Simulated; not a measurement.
# Hg4Br4S4Cu3, a composed functional: a self-consistent calculation at fixed positions

Program: an electronic-structure code (development build), plane waves with its own PAW datasets. The cell is a crystal's, with a point defect. It was generated, and needn't be a real material.

## Input

Lengths are in Å, energies in eV and positions fractional. Keys for the starting density, mixing and convergence are left out.

```yaml
crystal:
  lattice:
    - [10.129839, 0.149565, -0.049794]
    - [0.137234, 9.256651, 0.132275]
    - [-0.020586, 0.0596, 4.302779]
  atoms:
    - { symbol: Hg, position: [0.244232, 0.227762, 0.453761] }
    - { symbol: Hg, position: [0.751748, 0.788453, 0.524156] }
    - { symbol: Br, position: [0.262444, 0.994219, 0.03782] }
    - { symbol: Br, position: [0.774501, 0.041211, 0.002748] }
    - { symbol: Hg, position: [0.485111, 0.497801, 0.484345] }
    - { symbol: Hg, position: [0.003893, 0.476259, 0.488474] }
    - { symbol: S, position: [0.493492, 0.264074, 0.438842] }
    - { symbol: S, position: [0.52138, 0.742731, 0.527593] }
    - { symbol: S, position: [0.951817, 0.750543, 0.473722] }
    - { symbol: S, position: [0.018486, 0.265591, 0.508561] }
    - { symbol: Br, position: [0.248788, 0.547666, 0.982696] }
    - { symbol: Br, position: [0.768594, 0.463304, 0.95413] }
    - { symbol: Cu, position: [0.568393, 0.200728, 0.991447] }
    - { symbol: Cu, position: [0.090659, 0.773618, 0.967298] }
    - { symbol: Cu, position: [0.922175, 0.205626, 0.057606] }
kpoints:
  mp_grid: { grid: [2, 2, 4], shift: [0.5, 0.5, 0.5] }
magnetization:
  spin_polarized: false
scf:
  occupations: { method: fermi_dirac }
  lower_state_search: "off"
hamiltonian:
  pseudopotentials: { kind: paw }
  xc: { exchange: r2scan, correlation: pbe }
total_charge: -2
basis:
  ecutwfc: 500
```

## Result

- Free energy: -89976.2405 eV per cell, -5998.4160 eV per atom (its zero depends on the PAW datasets)
- Energy extrapolated to zero smearing: -89976.1685 eV per cell
- Valence electrons: 191
- k-points at the start of the run: 8
- Spin: not polarised

Electrons near each atom are the smooth valence density's integral over a sphere (radii in Å: Hg 1.40, Br 1.40, S 1.32, Cu 1.40). The spheres may overlap, only waves up to 11 Å⁻¹ are summed, and the values aren't ionic charges.

| Atom | Electrons |
|---|---|
| Hg 1 | 18.69 |
| Hg 2 | 18.95 |
| Br 3 | 6.12 |
| Br 4 | 6.32 |
| Hg 5 | 18.84 |
| Hg 6 | 19.05 |
| S 7 | 5.72 |
| S 8 | 5.45 |
| S 9 | 5.78 |
| S 10 | 6.26 |
| Br 11 | 6.15 |
| Br 12 | 6.16 |
| Cu 13 | 18.48 |
| Cu 14 | 18.18 |
| Cu 15 | 18.68 |

Long-wave Fourier components of the smooth valence density, as its integral over the cell times exp(-iG·r), in electrons:

| h k l | d, Å | Re | Im |
|---|---|---|---|
| 1 0 0 | 10.126 | 17.0 | 5.55 |
| 0 1 0 | 9.251 | -18.0 | -21.3 |
| 1 1 0 | 6.934 | -7.08 | 18.4 |
| 1 -1 0 | 6.731 | 10.6 | -5.01 |
| 2 0 0 | 5.063 | 24.2 | -8.61 |
| 0 2 0 | 4.625 | -41.8 | -6.86 |
| 2 1 0 | 4.498 | -17.8 | -17.8 |
| 2 -1 0 | 4.387 | -44.2 | 11.3 |
| 0 0 1 | 4.301 | -11.0 | -7.02 |
| 1 2 0 | 4.255 | -16.1 | 3.62 |
| 1 -2 0 | 4.161 | -11.2 | -15.0 |
| 1 0 -1 | 3.974 | 16.2 | 7.64 |
| 1 0 1 | 3.944 | 7.72 | 3.24 |
| 0 1 1 | 3.943 | 20.8 | -13.7 |

This state isn't known to be the ground state.
